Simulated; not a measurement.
# Sc5Pd4Si6, a composed functional: a self-consistent calculation at fixed positions

Program: an electronic-structure code (development build), plane waves with its own PAW datasets. The cell matches entry 7047198 of the Crystallography Open Database, at 0.992 times its volume per atom.

## Input

Lengths are in Å, energies in eV and positions fractional. Keys for the starting density, mixing and convergence are left out.

```yaml
crystal:
  lattice:
    - [-1.983047, 4.717284, 6.561951]
    - [3.966093, 0.0, 0.0]
    - [1.983047, 4.717284, -6.561951]
  atoms:
    - { symbol: Sc, position: [0.0, 0.0, 0.0] }
    - { symbol: Sc, position: [0.27248, 0.27248, 0.72752] }
    - { symbol: Sc, position: [0.72752, 0.72752, 0.27248] }
    - { symbol: Sc, position: [0.6719, 0.5, 0.6719] }
    - { symbol: Sc, position: [0.3281, 0.5, 0.3281] }
    - { symbol: Pd, position: [0.43572, 0.16844, 0.09884] }
    - { symbol: Pd, position: [0.90116, 0.16844, 0.56428] }
    - { symbol: Pd, position: [0.56428, 0.83156, 0.90116] }
    - { symbol: Pd, position: [0.09884, 0.83156, 0.43572] }
    - { symbol: Si, position: [0.72997, 0.35364, 0.02269] }
    - { symbol: Si, position: [0.97731, 0.35364, 0.27003] }
    - { symbol: Si, position: [0.27003, 0.64636, 0.97731] }
    - { symbol: Si, position: [0.02269, 0.64636, 0.72997] }
    - { symbol: Si, position: [0.41114, 0.91114, 0.58886] }
    - { symbol: Si, position: [0.58886, 0.08886, 0.41114] }
kpoints:
  mp_grid: { grid: [3, 5, 3], shift: [0.5, 0.5, 0.5] }
magnetization:
  spin_polarized: false
scf:
  occupations: { method: cold, width: 0.0862 }
  lower_state_search: "off"
hamiltonian:
  pseudopotentials: { kind: paw }
  xc: { exchange: r2scan, correlation: pbe }
basis:
  ecutwfc: 500
```

## Result

- Free energy: -42493.0475 eV per cell, -2832.8698 eV per atom (its zero depends on the PAW datasets)
- Energy extrapolated to zero smearing: -42493.0459 eV per cell
- Valence electrons: 151
- k-points at the start of the run: 16
- Spin: not polarised

Electrons near each atom are the smooth valence density's integral over a sphere (radii in Å: Sc 1.40, Pd 1.40, Si 1.40). The spheres may overlap, only waves up to 11 Å⁻¹ are summed, and the values aren't ionic charges.

| Atom | Electrons |
|---|---|
| Sc 1 | 9.33 |
| Sc 2 | 9.64 |
| Sc 3 | 9.64 |
| Sc 4 | 9.57 |
| Sc 5 | 9.57 |
| Pd 6 | 17.61 |
| Pd 7 | 17.61 |
| Pd 8 | 17.61 |
| Pd 9 | 17.61 |
| Si 10 | 3.74 |
| Si 11 | 3.74 |
| Si 12 | 3.74 |
| Si 13 | 3.74 |
| Si 14 | 3.87 |
| Si 15 | 3.87 |

Long-wave Fourier components of the smooth valence density, as its integral over the cell times exp(-iG·r), in electrons:

| h k l | d, Å | Re | Im |
|---|---|---|---|
| 0 0 1 | 7.660 | -5.71 | 0.00 |
| 1 0 0 | 7.660 | -5.71 | 0.00 |
| 1 0 -1 | 6.562 | -24.2 | 0.00 |
| 1 0 1 | 4.717 | -37.3 | 0.00 |
| 1 0 -2 | 3.969 | 7.99 | 0.00 |
| 2 0 -1 | 3.969 | 7.99 | 0.00 |
| 0 0 2 | 3.830 | 13.9 | 0.00 |
| 2 0 0 | 3.830 | 13.9 | 0.00 |
| 1 -1 -1 | 3.796 | 15.6 | 0.00 |
| 0 1 0 | 3.796 | 15.6 | 0.00 |
| 0 1 1 | 3.656 | 14.6 | 0.00 |
| 1 -1 0 | 3.656 | 14.6 | 0.00 |
| 2 0 -2 | 3.281 | 2.02 | 0.00 |
| 0 1 -1 | 3.194 | 2.61 | 0.00 |

This state isn't known to be the ground state.
